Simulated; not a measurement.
# CeSi2Cr2C, a composed functional: a self-consistent calculation at fixed positions

Program: an electronic-structure code (development build), plane waves with its own PAW datasets. The cell is strained, with displaced atoms. It was generated, and needn't be a real material.

## Input

Lengths are in Å, energies in eV and positions fractional. Keys for the starting density, mixing and convergence are left out.

```yaml
crystal:
  lattice:
    - [3.978421, 0.017704, 0.01276]
    - [0.017704, 4.005668, -0.02551]
    - [0.016806, -0.033601, 5.29119]
  atoms:
    - { symbol: Ce, position: [0.995304, 0.980392, 0.956164] }
    - { symbol: Si, position: [0.490738, 0.50765, 0.217448] }
    - { symbol: Si, position: [0.47142, 0.539056, 0.803247] }
    - { symbol: Cr, position: [0.011926, 0.493023, 0.521708] }
    - { symbol: Cr, position: [0.513817, 0.066447, 0.485902] }
    - { symbol: C, position: [0.998457, 0.998511, 0.546358] }
kpoints:
  mp_grid: { grid: [3, 3, 2], shift: [0, 0, 0] }
magnetization:
  spin_polarized: false
scf:
  occupations: { method: fermi_dirac }
hamiltonian:
  pseudopotentials: { kind: paw }
  xc:
    exchange: pbe
    correlation: pbe
    exx: { coeff: 0.493, omega: 0.151 }
basis:
  ecutwfc: 420
```

## Result

The hybrid ran on the mesh above. Its free energy and density were then corrected to a 5×5×4 mesh, by adding the change that a PBE run showed between the two meshes.

- Free energy: -14855.9851 eV per cell, -2475.9975 eV per atom (its zero depends on the PAW datasets)
- Valence electrons: 52
- k-points at the start of the run: 10
- Spin: not polarised

Electrons near each atom are the smooth valence density's integral over a sphere (radii in Å: Ce 1.40, Si 1.40, Cr 1.40, C 1.06). The spheres may overlap, only waves up to 11 Å⁻¹ are summed, and the values aren't ionic charges.

| Atom | Electrons |
|---|---|
| Ce 1 | 9.45 |
| Si 2 | 3.82 |
| Si 3 | 3.93 |
| Cr 4 | 14.01 |
| Cr 5 | 13.96 |
| C 6 | 4.06 |

Long-wave Fourier components of the smooth valence density, as its integral over the cell times exp(-iG·r), in electrons:

| h k l | d, Å | Re | Im |
|---|---|---|---|
| 0 0 1 | 5.291 | -17.8 | 3.80 |
| 0 1 0 | 4.005 | 4.68 | -3.52 |
| 1 0 0 | 3.978 | 5.66 | -0.13 |
| 0 1 -1 | 3.213 | 3.14 | 5.10 |
| 1 0 1 | 3.190 | 1.90 | 4.28 |
| 0 1 1 | 3.174 | 1.54 | 5.16 |
| 1 0 -1 | 3.170 | 1.31 | -4.47 |
| 1 1 0 | 2.835 | -8.85 | 5.32 |
| 1 -1 0 | 2.810 | -9.56 | -1.73 |
| 0 0 2 | 2.645 | 19.8 | 0.09 |
| 1 1 -1 | 2.504 | 16.2 | -4.70 |
| 1 -1 1 | 2.496 | 16.3 | 2.36 |
| 1 1 1 | 2.494 | 16.6 | -2.94 |
| 1 -1 -1 | 2.468 | 17.1 | 0.62 |

This state isn't known to be the ground state.
